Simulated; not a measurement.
# Al6Pt6, a composed functional: a self-consistent calculation at fixed positions

Program: an electronic-structure code (development build), plane waves with its own PAW datasets. The cell is a slab in vacuum. It was generated, and needn't be a real material.

## Input

Lengths are in Å, energies in eV and positions fractional. Keys for the starting density, mixing and convergence are left out.

```yaml
crystal:
  lattice:
    - [2.66846, 0.0, 0.0]
    - [-0.005981, 3.432069, 0.0]
    - [0.0, 0.0, 27.209635]
  atoms:
    - { symbol: Al, position: [0.973586, 0.000528, 0.022893] }
    - { symbol: Al, position: [0.038388, 0.980118, 0.119875] }
    - { symbol: Al, position: [0.972227, 0.022879, 0.220881] }
    - { symbol: Al, position: [0.040177, 0.989313, 0.320436] }
    - { symbol: Al, position: [0.9997, 0.001678, 0.418053] }
    - { symbol: Al, position: [0.985371, 0.003622, 0.517376] }
    - { symbol: Pt, position: [0.507596, 0.49671, 0.072087] }
    - { symbol: Pt, position: [0.540364, 0.491418, 0.169245] }
    - { symbol: Pt, position: [0.483022, 0.481231, 0.27056] }
    - { symbol: Pt, position: [0.535093, 0.449925, 0.363991] }
    - { symbol: Pt, position: [0.461528, 0.502714, 0.465847] }
    - { symbol: Pt, position: [0.522406, 0.49572, 0.562411] }
kpoints:
  mp_grid: { grid: [7, 5, 1], shift: [0.0, 0.5, 0.0] }
magnetization:
  spin_polarized: false
scf:
  occupations: { method: fermi_dirac }
  lower_state_search: "off"
hamiltonian:
  pseudopotentials: { kind: paw }
  xc: { exchange: { pbe: 0.45, rpw86: 0.55 }, correlation: vwn5 }
basis:
  ecutwfc: 420
```

## Result

- Free energy: -79290.3268 eV per cell, -6607.5272 eV per atom (its zero depends on the PAW datasets)
- Energy extrapolated to zero smearing: -79290.2587 eV per cell
- Valence electrons: 126
- k-points at the start of the run: 18
- Spin: not polarised

Electrons near each atom are the smooth valence density's integral over a sphere (radii in Å: Al 1.40, Pt 1.40). The spheres may overlap, only waves up to 11 Å⁻¹ are summed, and the values aren't ionic charges.

| Atom | Electrons |
|---|---|
| Al 1 | 2.39 |
| Al 2 | 3.04 |
| Al 3 | 2.96 |
| Al 4 | 3.22 |
| Al 5 | 2.96 |
| Al 6 | 2.97 |
| Pt 7 | 17.61 |
| Pt 8 | 17.62 |
| Pt 9 | 17.68 |
| Pt 10 | 17.72 |
| Pt 11 | 17.63 |
| Pt 12 | 17.25 |

Long-wave Fourier components of the smooth valence density, as its integral over the cell times exp(-iG·r), in electrons:

| h k l | d, Å | Re | Im |
|---|---|---|---|
| 0 0 1 | 27.210 | -24.4 | -60.7 |
| 0 0 2 | 13.605 | 13.1 | -12.6 |
| 0 0 3 | 9.070 | -13.4 | -5.77 |
| 0 0 4 | 6.802 | -0.14 | -18.7 |
| 0 0 5 | 5.442 | -5.46 | 2.97 |
| 0 0 6 | 4.535 | -8.29 | -7.93 |
| 0 0 7 | 3.887 | 1.41 | -7.22 |
| 0 1 0 | 3.432 | -67.1 | -6.28 |
| 0 1 1 | 3.405 | 10.2 | 34.1 |
| 0 1 -1 | 3.405 | 19.8 | -29.5 |
| 0 0 8 | 3.401 | -15.0 | 2.98 |
| 0 1 2 | 3.328 | -3.62 | 10.6 |
| 0 1 -2 | 3.328 | -9.64 | -6.39 |
| 0 1 3 | 3.210 | 8.76 | -1.11 |

This state isn't known to be the ground state.
